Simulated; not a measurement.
# Ba2O6TbSb, r2SCAN: a self-consistent calculation at fixed positions

Program: an electronic-structure code (development build), plane waves with its own PAW datasets. The cell is disordered. It was generated, and needn't be a real material.

## Input

Lengths are in Å, energies in eV and positions fractional. Keys for the starting density, mixing and convergence are left out.

```yaml
crystal:
  lattice:
    - [5.421455, -0.554376, 1.073143]
    - [-1.360842, 5.725023, 0.257427]
    - [0.09564, 0.063363, 5.678424]
  atoms:
    - { symbol: Ba, position: [0.547156, 0.947028, 0.72602] }
    - { symbol: Ba, position: [0.907951, 0.562098, 0.533904] }
    - { symbol: O, position: [0.518828, 0.346459, 0.330867] }
    - { symbol: O, position: [0.340669, 0.862209, 0.235075] }
    - { symbol: O, position: [0.344314, 0.334972, 0.693842] }
    - { symbol: O, position: [0.553746, 0.731588, 0.329068] }
    - { symbol: O, position: [0.38415, 0.516174, 0.176661] }
    - { symbol: O, position: [0.229811, 0.103714, 0.416882] }
    - { symbol: Tb, position: [0.991462, 0.997659, 0.077327] }
    - { symbol: Sb, position: [0.075058, 0.515667, 0.000452] }
kpoints:
  mp_grid: { grid: [4, 3, 3], shift: [0.0, 0.5, 0.5] }
magnetization:
  spin_polarized: false
scf:
  occupations: { method: fermi_dirac }
  lower_state_search: standard
hamiltonian:
  pseudopotentials: { kind: paw }
  xc: r2scan
basis:
  ecutwfc: 500
```

## Result

- Free energy: -31776.3284 eV per cell, -3177.6328 eV per atom (its zero depends on the PAW datasets)
- Energy extrapolated to zero smearing: -31776.1701 eV per cell
- Valence electrons: 90
- k-points at the start of the run: 19
- Spin: not polarised

Electrons near each atom are the smooth valence density's integral over a sphere (radii in Å: Ba 1.40, O 0.95, Tb 1.40, Sb 1.40). The spheres may overlap, only waves up to 11 Å⁻¹ are summed, and the values aren't ionic charges.

| Atom | Electrons |
|---|---|
| Ba 1 | 7.42 |
| Ba 2 | 7.48 |
| O 3 | 5.38 |
| O 4 | 5.48 |
| O 5 | 5.43 |
| O 6 | 5.52 |
| O 7 | 5.48 |
| O 8 | 5.40 |
| Tb 9 | 16.83 |
| Sb 10 | 13.33 |

Long-wave Fourier components of the smooth valence density, as its integral over the cell times exp(-iG·r), in electrons:

| h k l | d, Å | Re | Im |
|---|---|---|---|
| 0 1 0 | 5.548 | -0.73 | 3.87 |
| 0 0 1 | 5.511 | 9.71 | -16.8 |
| 1 0 0 | 5.123 | 5.69 | -15.1 |
| 1 -1 0 | 4.603 | 7.82 | 2.44 |
| 1 0 1 | 4.293 | 16.8 | -3.92 |
| 0 1 1 | 4.180 | 8.59 | 0.39 |
| 1 -1 1 | 3.739 | -1.12 | 2.69 |
| 0 1 -1 | 3.686 | -3.46 | 6.47 |
| 1 0 -1 | 3.375 | 24.6 | -5.15 |
| 1 -1 -1 | 3.358 | -0.55 | 19.8 |
| 1 1 0 | 3.262 | -0.70 | 2.38 |
| 1 1 1 | 3.132 | 2.29 | -7.23 |
| 1 -2 0 | 2.872 | 20.2 | 7.81 |
| 0 2 0 | 2.774 | 20.2 | 4.36 |

This state isn't known to be the ground state.
